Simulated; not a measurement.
# KNi2Ge2, PBE with spin-orbit coupling: a self-consistent calculation at fixed positions

Program: an electronic-structure code (development build), plane waves with its own PAW datasets. The cell is a known structure type with other elements put in, then strained and with its atoms displaced. It was generated, and needn't be a real material.

## Input

Lengths are in Å, energies in eV and positions fractional. Keys for the starting density, mixing and convergence are left out.

```yaml
crystal:
  lattice:
    - [-0.079533, 3.860563, 0.053812]
    - [3.791549, -0.079533, -0.060044]
    - [1.956385, 1.800555, -5.99957]
  atoms:
    - { symbol: K, position: [0.033519, 0.947262, 0.006612] }
    - { symbol: Ni, position: [0.687677, 0.242716, 0.528202], spin: 2, spin_axis: [0.29812, 0.27438, -0.91424] }
    - { symbol: Ni, position: [0.286324, 0.725184, 0.507925], spin: 2, spin_axis: [0.29812, 0.27438, -0.91424] }
    - { symbol: Ge, position: [0.385194, 0.348773, 0.266162] }
    - { symbol: Ge, position: [0.630101, 0.651617, 0.735787] }
kpoints:
  mp_grid: { grid: [5, 5, 3], shift: [0.5, 0.5, 0.0] }
magnetization:
  noncollinear: true
  spin_orbit: true
scf:
  occupations: { method: methfessel_paxton, width: 0.0805 }
hamiltonian:
  pseudopotentials: { kind: paw_fr }
  xc: pbe
basis:
  ecutwfc: 420
```

## Result

- Free energy: -21807.8312 eV per cell, -4361.5662 eV per atom (its zero depends on the PAW datasets)
- Energy extrapolated to zero smearing: -21807.8309 eV per cell
- Valence electrons: 73
- k-points at the start of the run: 75
- Spin: spinor wavefunctions, with every site's spin moment under 0.01 μB

Electrons near each atom are the smooth valence density's integral over a sphere (radii in Å: K 1.40, Ni 1.38, Ge 1.40). The spheres may overlap, only waves up to 11 Å⁻¹ are summed, and the values aren't ionic charges.

| Atom | Electrons |
|---|---|
| K 1 | 7.98 |
| Ni 2 | 17.95 |
| Ni 3 | 17.91 |
| Ge 4 | 13.10 |
| Ge 5 | 13.31 |

Long-wave Fourier components of the smooth valence density, as its integral over the cell times exp(-iG·r), in electrons:

| h k l | d, Å | Re | Im |
|---|---|---|---|
| 0 0 1 | 5.992 | -27.9 | 3.47 |
| 1 0 0 | 3.702 | -18.7 | -1.25 |
| 0 1 1 | 3.645 | -6.97 | 1.77 |
| 1 0 1 | 3.642 | -0.39 | -0.99 |
| 0 1 0 | 3.579 | -8.37 | 1.76 |
| 0 0 2 | 2.996 | 12.2 | -6.26 |
| 1 0 -1 | 2.814 | 28.3 | 0.48 |
| 0 1 2 | 2.793 | 13.2 | 1.57 |
| 1 -1 0 | 2.759 | -2.24 | -2.76 |
| 1 0 2 | 2.737 | 14.9 | -1.55 |
| 0 1 -1 | 2.706 | 19.6 | 1.67 |
| 1 1 1 | 2.649 | -2.61 | -2.37 |
| 1 -1 -1 | 2.548 | 27.8 | 0.03 |
| 1 -1 1 | 2.466 | 21.8 | -5.10 |

This state isn't known to be the ground state.
